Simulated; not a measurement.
# O2GaRb, a composed functional: a self-consistent calculation at fixed positions

Program: an electronic-structure code (development build), plane waves with its own PAW datasets. The cell is a known structure type with other elements put in, at an estimated volume, with no exact symmetry. It was generated, and needn't be a real material.

## Input

Lengths are in Å, energies in eV and positions fractional. Keys for the starting density, mixing and convergence are left out.

```yaml
crystal:
  lattice:
    - [3.43356735, -0.02369677, 0.02193501]
    - [-1.73730533, 3.03120981, 0.01407283]
    - [-1.68250979, 1.07249936, 6.39536671]
  atoms:
    - { symbol: O, position: [0.192364, 0.760942, 0.668319] }
    - { symbol: O, position: [0.824897, 0.276553, 0.336965] }
    - { symbol: Ga, position: [0.505178, 0.48, 0.509067] }
    - { symbol: Rb, position: [0.045726, 0.016647, 0.998556] }
kpoints:
  mp_grid: { grid: [6, 6, 3], shift: [0.0, 0.0, 0.0] }
magnetization:
  spin_polarized: false
scf:
  occupations: { method: tetrahedron }
  lower_state_search: "off"
hamiltonian:
  pseudopotentials: { kind: paw }
  xc: { exchange: { rpw86: 0.77, slater: 0.23 }, correlation: lyp }
basis:
  ecutwfc: 420
```

## Result

- Free energy: -8181.1391 eV per cell, -2045.2848 eV per atom (its zero depends on the PAW datasets)
- Valence electrons: 34
- k-points at the start of the run: 56
- Spin: not polarised

Electrons near each atom are the smooth valence density's integral over a sphere (radii in Å: O 0.95, Ga 1.40, Rb 1.40). The spheres may overlap, only waves up to 11 Å⁻¹ are summed, and the values aren't ionic charges.

| Atom | Electrons |
|---|---|
| O 1 | 5.53 |
| O 2 | 5.52 |
| Ga 3 | 11.72 |
| Rb 4 | 7.49 |

Long-wave Fourier components of the smooth valence density, as the integral over the cell of the density times exp(-iG·r), in electrons:

| h k l | d, Å | Re | Im |
|---|---|---|---|
| 0 0 1 | 6.397 | -10.2 | 0.80 |
| 0 0 2 | 3.199 | 8.99 | -0.80 |
| 0 1 0 | 2.974 | -5.19 | -1.48 |
| 1 -1 -1 | 2.965 | -3.38 | 0.22 |
| 1 0 0 | 2.941 | -1.33 | -1.07 |
| 0 1 1 | 2.894 | 5.38 | 1.21 |
| 1 -1 0 | 2.868 | 4.31 | -2.61 |
| 1 0 -1 | 2.819 | 3.72 | -0.58 |
| 1 0 1 | 2.546 | 16.0 | -1.96 |
| 1 -1 -2 | 2.542 | 17.5 | -0.41 |
| 0 1 -1 | 2.536 | 18.2 | 0.40 |
| 0 1 2 | 2.393 | 1.51 | -1.35 |
| 1 -1 1 | 2.368 | 0.81 | 1.46 |
| 1 0 -2 | 2.325 | -0.88 | -1.54 |

This state isn't known to be the ground state.
